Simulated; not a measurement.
# PtSc, r2SCAN: a self-consistent calculation at fixed positions

Program: an electronic-structure code (development build), plane waves with its own PAW datasets. The cell is a known structure type with other elements put in, at an estimated volume. It was generated, and needn't be a real material.

## Input

Lengths are in Å, energies in eV and positions fractional. Keys for the starting density, mixing and convergence are left out.

```yaml
crystal:
  lattice:
    - [3.057702, 0.0, 0.0]
    - [0.0, 3.057702, 0.0]
    - [0.0, 0.0, 3.747393]
  atoms:
    - { symbol: Pt, position: [0.0, 0.0, 0.0] }
    - { symbol: Sc, position: [0.5, 0.5, 0.5] }
kpoints:
  mp_grid: { grid: [6, 6, 5], shift: [0.5, 0.5, 0.0] }
magnetization:
  spin_polarized: false
scf:
  occupations: { method: fermi_dirac }
  lower_state_search: "off"
hamiltonian:
  pseudopotentials: { kind: paw }
  xc: r2scan
basis:
  ecutwfc: 500
```

## Result

- Free energy: -14679.9253 eV per cell, -7339.9627 eV per atom (its zero depends on the PAW datasets)
- Energy extrapolated to zero smearing: -14679.9063 eV per cell
- Valence electrons: 29
- k-points at the start of the run: 18
- Spin: not polarised

Electrons near each atom are the smooth valence density's integral over a sphere (radii in Å: Pt 1.40, Sc 1.40). The spheres may overlap, only waves up to 11 Å⁻¹ are summed, and the values aren't ionic charges.

| Atom | Electrons |
|---|---|
| Pt 1 | 17.07 |
| Sc 2 | 9.64 |

Long-wave Fourier components of the smooth valence density, as the integral over the cell of the density times exp(-iG·r), in electrons:

| h k l | d, Å | Re | Im |
|---|---|---|---|
| 0 0 1 | 3.747 | 5.49 | 0.00 |
| 0 1 0 | 3.058 | 4.74 | 0.00 |
| 1 0 0 | 3.058 | 4.74 | 0.00 |
| 0 1 1 | 2.369 | 13.2 | 0.00 |
| 0 1 -1 | 2.369 | 13.2 | 0.00 |
| 1 0 1 | 2.369 | 13.2 | 0.00 |
| 1 0 -1 | 2.369 | 13.2 | 0.00 |
| 1 1 0 | 2.162 | 11.8 | 0.00 |
| 1 -1 0 | 2.162 | 11.8 | 0.00 |
| 0 0 2 | 1.874 | 9.24 | 0.00 |
| 1 1 1 | 1.873 | 1.84 | 0.00 |
| 1 1 -1 | 1.873 | 1.84 | 0.00 |
| 1 -1 1 | 1.873 | 1.84 | 0.00 |
| 1 -1 -1 | 1.873 | 1.84 | 0.00 |

This state isn't known to be the ground state.
